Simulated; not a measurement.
# O4CaGeLi2, PBEsol with spin-orbit coupling: a self-consistent calculation at fixed positions

Program: an electronic-structure code (development build), plane waves with its own PAW datasets. The cell is strained, with displaced atoms. It was generated, and needn't be a real material.

## Input

Lengths are in Å, energies in eV and positions fractional. Keys for the starting density, mixing and convergence are left out.

```yaml
crystal:
  lattice:
    - [-2.551642, 2.546797, 3.246823]
    - [2.558881, -2.572435, 3.272451]
    - [2.511, 2.531793, -3.266808]
  atoms:
    - { symbol: O, position: [0.347656, 0.351275, 0.397047] }
    - { symbol: O, position: [0.646303, 0.052119, 0.997495] }
    - { symbol: O, position: [0.966031, 0.953355, 0.61928] }
    - { symbol: O, position: [0.069286, 0.651408, 0.015695] }
    - { symbol: Ca, position: [0.507233, 0.506388, 0.003851] }
    - { symbol: Ge, position: [0.009176, 0.998166, 0.000143] }
    - { symbol: Li, position: [0.73826, 0.242432, 0.487197] }
    - { symbol: Li, position: [0.25415, 0.764509, 0.505295] }
kpoints:
  mp_grid: { grid: [5, 5, 5], shift: [0.5, 0.0, 0.0] }
magnetization:
  noncollinear: true
  spin_orbit: true
scf:
  occupations: { method: fermi_dirac }
hamiltonian:
  pseudopotentials: { kind: paw_fr }
  xc: pbesol
basis:
  ecutwfc: 420
```

## Result

- Free energy: -8704.7104 eV per cell, -1088.0888 eV per atom (its zero depends on the PAW datasets)
- Energy extrapolated to zero smearing: -8704.7104 eV per cell
- Valence electrons: 54
- k-points at the start of the run: 63
- Spin: spinor wavefunctions, with every site's spin moment under 0.01 μB

Electrons near each atom are the smooth valence density's integral over a sphere (radii in Å: O 0.95, Ca 1.40, Ge 1.40, Li 1.40). The spheres may overlap, only waves up to 11 Å⁻¹ are summed, and the values aren't ionic charges.

| Atom | Electrons |
|---|---|
| O 1 | 5.80 |
| O 2 | 5.74 |
| O 3 | 5.84 |
| O 4 | 5.75 |
| Ca 5 | 8.58 |
| Ge 6 | 15.45 |
| Li 7 | 3.77 |
| Li 8 | 4.12 |

Long-wave Fourier components of the smooth valence density, as the integral over the cell of the density times exp(-iG·r), in electrons:

| h k l | d, Å | Re | Im |
|---|---|---|---|
| 0 1 -1 | 4.021 | 7.78 | -0.62 |
| 0 1 0 | 4.006 | 8.07 | 0.28 |
| 1 0 -1 | 3.998 | 7.72 | -0.66 |
| 1 0 0 | 3.991 | 7.38 | -1.54 |
| 1 -1 0 | 3.617 | 14.2 | -0.90 |
| 0 0 1 | 3.559 | 14.9 | -0.29 |
| 1 1 -1 | 3.260 | 6.13 | -0.67 |
| 1 -1 1 | 2.539 | 4.03 | 0.52 |
| 1 -1 -1 | 2.535 | 3.96 | -0.59 |
| 0 2 -1 | 2.430 | 16.3 | -13.8 |
| 2 0 -1 | 2.413 | 15.3 | -14.7 |
| 1 1 -2 | 2.409 | 15.3 | 12.1 |
| 1 1 0 | 2.399 | 16.5 | 12.0 |
| 1 -2 1 | 2.162 | 3.04 | 5.63 |

This state isn't known to be the ground state.
